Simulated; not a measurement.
# Dy2, a composed functional: a self-consistent calculation at fixed positions

Program: an electronic-structure code (development build), plane waves with its own PAW datasets. The cell matches entry 9008495 of the Crystallography Open Database, at 0.979 times its volume per atom.

## Input

Lengths are in Å, energies in eV and positions fractional. Keys for the starting density, mixing and convergence are left out.

```yaml
crystal:
  lattice:
    - [1.782341, 3.087104, 0.0]
    - [-1.782341, 3.087104, 0.0]
    - [0.0, 0.0, 5.607203]
  atoms:
    - { symbol: Dy, position: [0.33333, 0.33334, 0.25], spin: 5.0 }
    - { symbol: Dy, position: [0.66666, 0.66667, 0.75], spin: 5.0 }
kpoints:
  mp_grid: { grid: [4, 4, 2], shift: [0, 0, 0] }
magnetization:
  spin_polarized: true
scf:
  occupations: { method: fermi_dirac }
hamiltonian:
  pseudopotentials: { kind: paw }
  xc: { exchange: pbe, correlation: pbe, exx: { coeff: 0.115 } }
basis:
  ecutwfc: 420
```

## Result

The hybrid ran on the mesh above. Its free energy and density were then corrected to a 6×6×3 mesh, by adding the change that a PBE run showed between the two meshes.

- Free energy: -21209.3036 eV per cell, -10604.6518 eV per atom (its zero depends on the PAW datasets)
- Valence electrons: 40
- Spin: collinear
- Total spin moment of the cell: about 11.7 μB

Electrons near each atom are the smooth valence density's integral over a sphere (radii in Å: Dy 1.40). The spheres may overlap, only waves up to 11 Å⁻¹ are summed, and the values aren't ionic charges. The spin moments are the program's own, from other spheres that don't overlap.

| Atom | Electrons | Spin moment, μB |
|---|---|---|
| Dy 1 | 17.72 | 5.39 |
| Dy 2 | 17.72 | 5.39 |

Long-wave Fourier components of the smooth valence density, as its integral over the cell times exp(-iG·r), in electrons:

| h k l | d, Å | Re | Im |
|---|---|---|---|
| 0 1 0 | 3.087 | -12.7 | 0.01 |
| 1 0 0 | 3.087 | -12.7 | 0.00 |
| 1 1 0 | 3.087 | -12.6 | 0.01 |
| 0 0 2 | 2.804 | -23.6 | 0.00 |
| 0 1 1 | 2.704 | -19.9 | 0.00 |
| 0 1 -1 | 2.704 | 19.9 | 0.00 |
| 1 0 1 | 2.704 | -19.9 | 0.00 |
| 1 0 -1 | 2.704 | 19.9 | 0.00 |
| 1 1 1 | 2.704 | 19.9 | 0.00 |
| 1 1 -1 | 2.704 | -19.9 | 0.00 |
| 0 1 2 | 2.075 | 9.02 | 0.00 |
| 0 1 -2 | 2.075 | 9.02 | 0.00 |
| 1 1 2 | 2.075 | 9.02 | 0.00 |
| 1 1 -2 | 2.075 | 9.02 | 0.00 |

This state isn't known to be the ground state. An open f shell has many self-consistent states, and a run often ends in a higher one.
